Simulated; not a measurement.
# O6WBa2Ru, PBE: a self-consistent calculation at fixed positions

Program: an electronic-structure code (development build), plane waves with its own PAW datasets. The cell is a known structure type with other elements put in, at an estimated volume. It was generated, and needn't be a real material.

## Input

Lengths are in Å, energies in eV and positions fractional. Keys for the starting density, mixing and convergence are left out.

```yaml
crystal:
  lattice:
    - [0.0, 4.009422, 4.009422]
    - [4.009422, 0.0, 4.009422]
    - [4.009422, 4.009422, 0.0]
  atoms:
    - { symbol: O, position: [0.77, 0.23, 0.23] }
    - { symbol: O, position: [0.23, 0.77, 0.23] }
    - { symbol: O, position: [0.23, 0.77, 0.77] }
    - { symbol: O, position: [0.77, 0.23, 0.77] }
    - { symbol: O, position: [0.23, 0.23, 0.77] }
    - { symbol: O, position: [0.77, 0.77, 0.23] }
    - { symbol: W, position: [0.0, 0.0, 0.0] }
    - { symbol: Ba, position: [0.25, 0.25, 0.25] }
    - { symbol: Ba, position: [0.75, 0.75, 0.75] }
    - { symbol: Ru, position: [0.5, 0.5, 0.5] }
kpoints:
  mp_grid: { grid: [4, 4, 4], shift: [0.0, 0.0, 0.0] }
magnetization:
  spin_polarized: false
scf:
  occupations: { method: fermi_dirac }
  lower_state_search: "off"
hamiltonian:
  pseudopotentials: { kind: paw }
  xc: pbe
basis:
  ecutwfc: 420
```

## Result

- Free energy: -31573.4904 eV per cell, -3157.3490 eV per atom (its zero depends on the PAW datasets)
- Energy extrapolated to zero smearing: -31573.4875 eV per cell
- Valence electrons: 86
- k-points at the start of the run: 8
- Spin: not polarised

Electrons near each atom are the smooth valence density's integral over a sphere (radii in Å: O 0.95, W 1.40, Ba 1.40, Ru 1.40). The spheres may overlap, only waves up to 11 Å⁻¹ are summed, and the values aren't ionic charges.

| Atom | Electrons |
|---|---|
| O 1 | 5.81 |
| O 2 | 5.81 |
| O 3 | 5.81 |
| O 4 | 5.81 |
| O 5 | 5.81 |
| O 6 | 5.81 |
| W 7 | 14.47 |
| Ba 8 | 7.44 |
| Ba 9 | 7.44 |
| Ru 10 | 15.08 |

Long-wave Fourier components of the smooth valence density, as its integral over the cell times exp(-iG·r), in electrons:

| h k l | d, Å | Re | Im |
|---|---|---|---|
| 0 0 1 | 4.630 | 1.55 | 0.00 |
| 0 1 0 | 4.630 | 1.55 | 0.00 |
| 1 0 0 | 4.630 | 1.55 | 0.00 |
| 1 1 1 | 4.630 | 1.55 | 0.00 |
| 0 1 1 | 4.009 | 21.2 | 0.00 |
| 1 0 1 | 4.009 | 21.2 | 0.00 |
| 1 1 0 | 4.009 | 21.2 | 0.00 |
| 0 1 -1 | 2.835 | 13.8 | 0.00 |
| 1 0 -1 | 2.835 | 13.8 | 0.00 |
| 1 1 2 | 2.835 | 13.8 | 0.00 |
| 1 -1 0 | 2.835 | 13.8 | 0.00 |
| 1 2 1 | 2.835 | 13.8 | 0.00 |
| 2 1 1 | 2.835 | 13.8 | 0.00 |
| 0 1 2 | 2.418 | -3.14 | 0.00 |

This state isn't known to be the ground state.
